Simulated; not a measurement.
# FO2, B3LYP: a self-consistent calculation at fixed positions

Program: an electronic-structure code (development build), plane waves with its own PAW datasets. The cell is a known structure type with other elements put in, then strained and with its atoms displaced. It was generated, and needn't be a real material.

## Input

Lengths are in Å, energies in eV and positions fractional. Keys for the starting density, mixing and convergence are left out.

```yaml
crystal:
  lattice:
    - [-0.002687, 2.342656, 2.343343]
    - [2.320255, 0.021074, 2.319583]
    - [2.328509, 2.32715, 0.012819]
  atoms:
    - { symbol: F, position: [0.959717, 0.897243, 0.088511] }
    - { symbol: O, position: [0.293624, 0.25489, 0.313079] }
    - { symbol: O, position: [0.745722, 0.749811, 0.736605] }
kpoints:
  mp_grid: { grid: [4, 5, 4], shift: [0, 0, 0] }
magnetization:
  spin_polarized: false
scf:
  occupations: { method: fermi_dirac }
hamiltonian:
  pseudopotentials: { kind: paw }
  xc: b3lyp
basis:
  ecutwfc: 420
```

## Result

The hybrid ran on the mesh above. Its free energy and density were then corrected to a 7×7×7 mesh, by adding the change that a BLYP run showed between the two meshes.

- Free energy: -1932.9172 eV per cell, -644.3057 eV per atom (its zero depends on the PAW datasets)
- Valence electrons: 19
- k-points at the start of the run: 42
- Spin: not polarised

Electrons near each atom are the smooth valence density's integral over a sphere (radii in Å: F 0.96, O 0.95). The spheres may overlap, only waves up to 11 Å⁻¹ are summed, and the values aren't ionic charges.

| Atom | Electrons |
|---|---|
| F 1 | 6.54 |
| O 2 | 5.18 |
| O 3 | 5.19 |

Long-wave Fourier components of the smooth valence density, as its integral over the cell times exp(-iG·r), in electrons:

| h k l | d, Å | Re | Im |
|---|---|---|---|
| 1 0 0 | 2.701 | 3.63 | 1.31 |
| 1 1 1 | 2.697 | 7.53 | 0.69 |
| 0 0 1 | 2.677 | 2.40 | -2.15 |
| 0 1 0 | 2.664 | 3.81 | 2.82 |
| 0 1 1 | 2.326 | -2.08 | 1.52 |
| 1 1 0 | 2.325 | -3.73 | 4.39 |
| 1 0 1 | 2.324 | -1.84 | 0.44 |
| 2 1 1 | 1.657 | 5.56 | 0.29 |
| 1 0 -1 | 1.648 | 6.46 | 2.37 |
| 1 1 2 | 1.646 | 6.15 | -1.97 |
| 1 -1 0 | 1.642 | 7.15 | -1.70 |
| 1 2 1 | 1.640 | 5.03 | 1.38 |
| 0 1 -1 | 1.631 | 5.25 | 3.44 |
| 2 1 0 | 1.409 | 1.81 | 1.87 |

This state isn't known to be the ground state.
